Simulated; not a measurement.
# LaO3Mn, PBE: a self-consistent calculation at fixed positions

Program: an electronic-structure code (development build), plane waves with its own PAW datasets. The cell is a slab in vacuum. It was generated, and needn't be a real material.

## Input

Lengths are in Å, energies in eV and positions fractional. Keys for the starting density, mixing and convergence are left out.

```yaml
crystal:
  lattice:
    - [3.840004, 0.0, 0.0]
    - [0.124648, -3.749365, 0.0]
    - [0.0, 0.0, 14.351655]
  atoms:
    - { symbol: La, position: [0.000618, 0.987104, 0.066704] }
    - { symbol: O, position: [0.064721, 0.46342, 0.190457] }
    - { symbol: O, position: [0.471813, 0.430881, 0.063268] }
    - { symbol: O, position: [0.526668, 0.979353, 0.202624] }
    - { symbol: Mn, position: [0.486076, 0.496023, 0.20156] }
kpoints:
  mp_grid: { grid: [5, 5, 1], shift: [0.0, 0.5, 0.0] }
magnetization:
  spin_polarized: false
scf:
  occupations: { method: fermi_dirac }
  lower_state_search: "off"
hamiltonian:
  pseudopotentials: { kind: paw }
  xc: pbe
basis:
  ecutwfc: 420
```

## Result

- Free energy: -11852.7618 eV per cell, -2370.5524 eV per atom (its zero depends on the PAW datasets)
- Energy extrapolated to zero smearing: -11852.6635 eV per cell
- Valence electrons: 44
- k-points at the start of the run: 13
- Spin: not polarised

Electrons near each atom are the smooth valence density's integral over a sphere (radii in Å: La 1.40, O 0.95, Mn 1.40). The spheres may overlap, only waves up to 11 Å⁻¹ are summed, and the values aren't ionic charges.

| Atom | Electrons |
|---|---|
| La 1 | 8.16 |
| O 2 | 5.77 |
| O 3 | 5.60 |
| O 4 | 5.66 |
| Mn 5 | 15.99 |

Long-wave Fourier components of the smooth valence density, as its integral over the cell times exp(-iG·r), in electrons:

| h k l | d, Å | Re | Im |
|---|---|---|---|
| 0 0 1 | 14.352 | 23.2 | -31.8 |
| 0 0 2 | 7.176 | -10.4 | -25.8 |
| 0 0 3 | 4.784 | -15.0 | 1.62 |
| 1 0 0 | 3.838 | -11.4 | -3.09 |
| 0 1 0 | 3.749 | -10.5 | -2.49 |
| 1 0 1 | 3.708 | -5.27 | 9.32 |
| 1 0 -1 | 3.708 | -0.59 | -12.6 |
| 0 1 1 | 3.628 | -4.55 | 8.23 |
| 0 1 -1 | 3.628 | -1.87 | -12.0 |
| 0 0 4 | 3.588 | 5.43 | 9.81 |
| 1 0 2 | 3.384 | 7.40 | 6.61 |
| 1 0 -2 | 3.384 | 11.5 | -4.82 |
| 0 1 2 | 3.323 | 6.66 | 5.67 |
| 0 1 -2 | 3.323 | 10.0 | -7.03 |

This state isn't known to be the ground state.
